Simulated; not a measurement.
# Mg2Te2, a composed functional: a self-consistent calculation at fixed positions

Program: an electronic-structure code (development build), plane waves with its own PAW datasets. The cell is strained, with displaced atoms. It was generated, and needn't be a real material.

## Input

Lengths are in Å, energies in eV and positions fractional. Keys for the starting density, mixing and convergence are left out.

```yaml
crystal:
  lattice:
    - [2.295246, 3.973042, 0.027211]
    - [-2.3136, 3.983639, -0.038792]
    - [0.107037, -0.010843, 7.497901]
  atoms:
    - { symbol: Mg, position: [0.447355, 0.244108, 0.067696] }
    - { symbol: Mg, position: [0.53728, 0.680707, 0.506127] }
    - { symbol: Te, position: [0.266339, 0.387196, 0.37826] }
    - { symbol: Te, position: [0.642384, 0.59272, 0.855553] }
kpoints:
  mp_grid: { grid: [3, 3, 1], shift: [0, 0, 0] }
magnetization:
  spin_polarized: false
scf:
  occupations: { method: fermi_dirac }
hamiltonian:
  pseudopotentials: { kind: paw }
  xc:
    exchange: pbe
    correlation: pbe
    exx: { coeff: 0.187, omega: 0.126 }
basis:
  ecutwfc: 420
```

## Result

The hybrid ran on the mesh above. Its free energy and density were then corrected to a 5×5×3 mesh, by adding the change that a PBE run showed between the two meshes.

- Free energy: -17817.0243 eV per cell, -4454.2561 eV per atom (its zero depends on the PAW datasets)
- Valence electrons: 52
- k-points at the start of the run: 5
- Spin: not polarised

Electrons near each atom are the smooth valence density's integral over a sphere (radii in Å: Mg 1.40, Te 1.40). The spheres may overlap, only waves up to 11 Å⁻¹ are summed, and the values aren't ionic charges.

| Atom | Electrons |
|---|---|
| Mg 1 | 8.94 |
| Mg 2 | 8.99 |
| Te 3 | 14.37 |
| Te 4 | 14.20 |

Long-wave Fourier components of the smooth valence density, as its integral over the cell times exp(-iG·r), in electrons:

| h k l | d, Å | Re | Im |
|---|---|---|---|
| 0 0 1 | 7.496 | -2.26 | -1.91 |
| 0 1 0 | 3.995 | -21.7 | -1.90 |
| 1 0 0 | 3.979 | -23.5 | -3.30 |
| 1 1 0 | 3.978 | -6.74 | -2.35 |
| 0 0 2 | 3.748 | 10.4 | 15.8 |
| 0 1 -1 | 3.564 | 16.8 | -3.28 |
| 1 0 1 | 3.549 | -17.7 | 7.07 |
| 1 1 -1 | 3.518 | -16.7 | -5.46 |
| 1 1 1 | 3.510 | 18.7 | 6.96 |
| 0 1 1 | 3.488 | -9.00 | -6.51 |
| 1 0 -1 | 3.481 | 12.5 | 10.6 |
| 0 1 -2 | 2.770 | 2.36 | 13.9 |
| 1 0 2 | 2.760 | -9.05 | -2.59 |
| 1 1 -2 | 2.732 | -5.94 | 2.22 |

This state isn't known to be the ground state.
